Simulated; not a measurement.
# Se2H6Be2, r2SCAN: a self-consistent calculation at fixed positions

Program: an electronic-structure code (development build), plane waves with its own PAW datasets. The cell is a crystal's, with a point defect. It was generated, and needn't be a real material.

## Input

Lengths are in Å, energies in eV and positions fractional. Keys for the starting density, mixing and convergence are left out.

```yaml
crystal:
  lattice:
    - [3.275792, -0.06789, -3.366504]
    - [-0.023131, 3.350503, 0.044759]
    - [3.271102, 0.021627, 3.361814]
  atoms:
    - { symbol: Se, position: [0.006523, 0.487878, 0.487367] }
    - { symbol: H, position: [0.521733, 0.50323, 0.997179] }
    - { symbol: Be, position: [0.998835, 0.989038, 0.016672] }
    - { symbol: Be, position: [0.505223, 0.966861, 0.497985] }
    - { symbol: H, position: [0.25142, 0.006773, 0.739105] }
    - { symbol: H, position: [0.755124, 0.989562, 0.230433] }
    - { symbol: H, position: [0.258472, 0.994859, 0.228816] }
    - { symbol: H, position: [0.762598, 0.002543, 0.76293] }
    - { symbol: Se, position: [0.999008, 0.507645, 0.998732] }
    - { symbol: H, position: [0.496439, 0.491309, 0.514622] }
kpoints:
  mp_grid: { grid: [4, 5, 4], shift: [0.0, 0.0, 0.0] }
magnetization:
  spin_polarized: false
scf:
  occupations: { method: gaussian, width: 0.0672 }
  lower_state_search: "off"
hamiltonian:
  pseudopotentials: { kind: paw }
  xc: r2scan
basis:
  ecutwfc: 500
```

## Result

- Free energy: -11225.0590 eV per cell, -1122.5059 eV per atom (its zero depends on the PAW datasets)
- Energy extrapolated to zero smearing: -11225.0543 eV per cell
- Valence electrons: 42
- k-points at the start of the run: 42
- Spin: not polarised

Electrons near each atom are the smooth valence density's integral over a sphere (radii in Å: Se 1.40, H 0.66, Be 1.31). The spheres may overlap, only waves up to 11 Å⁻¹ are summed, and the values aren't ionic charges.

| Atom | Electrons |
|---|---|
| Se 1 | 15.14 |
| H 2 | 0.50 |
| Be 3 | 5.17 |
| Be 4 | 1.93 |
| H 5 | 0.64 |
| H 6 | 0.68 |
| H 7 | 0.68 |
| H 8 | 0.67 |
| Se 9 | 15.96 |
| H 10 | 0.63 |

Long-wave Fourier components of the smooth valence density, as its integral over the cell times exp(-iG·r), in electrons:

| h k l | d, Å | Re | Im |
|---|---|---|---|
| 1 0 0 | 4.694 | 25.1 | -0.32 |
| 0 0 1 | 4.689 | 0.41 | -0.99 |
| 1 0 -1 | 3.363 | 1.65 | 1.68 |
| 0 1 0 | 3.349 | -20.0 | -0.09 |
| 1 0 1 | 3.273 | 1.46 | -0.17 |
| 1 -1 0 | 2.764 | -19.0 | 0.60 |
| 0 1 1 | 2.737 | 0.34 | 1.87 |
| 0 1 -1 | 2.714 | 0.27 | 0.66 |
| 1 1 0 | 2.690 | -18.8 | 0.00 |
| 1 -1 -1 | 2.405 | 0.25 | -2.35 |
| 1 -1 1 | 2.357 | 0.34 | -0.91 |
| 2 0 0 | 2.347 | 17.4 | -0.53 |
| 0 0 2 | 2.344 | 17.4 | 1.12 |
| 1 1 -1 | 2.342 | 0.37 | 0.04 |

This state isn't known to be the ground state.
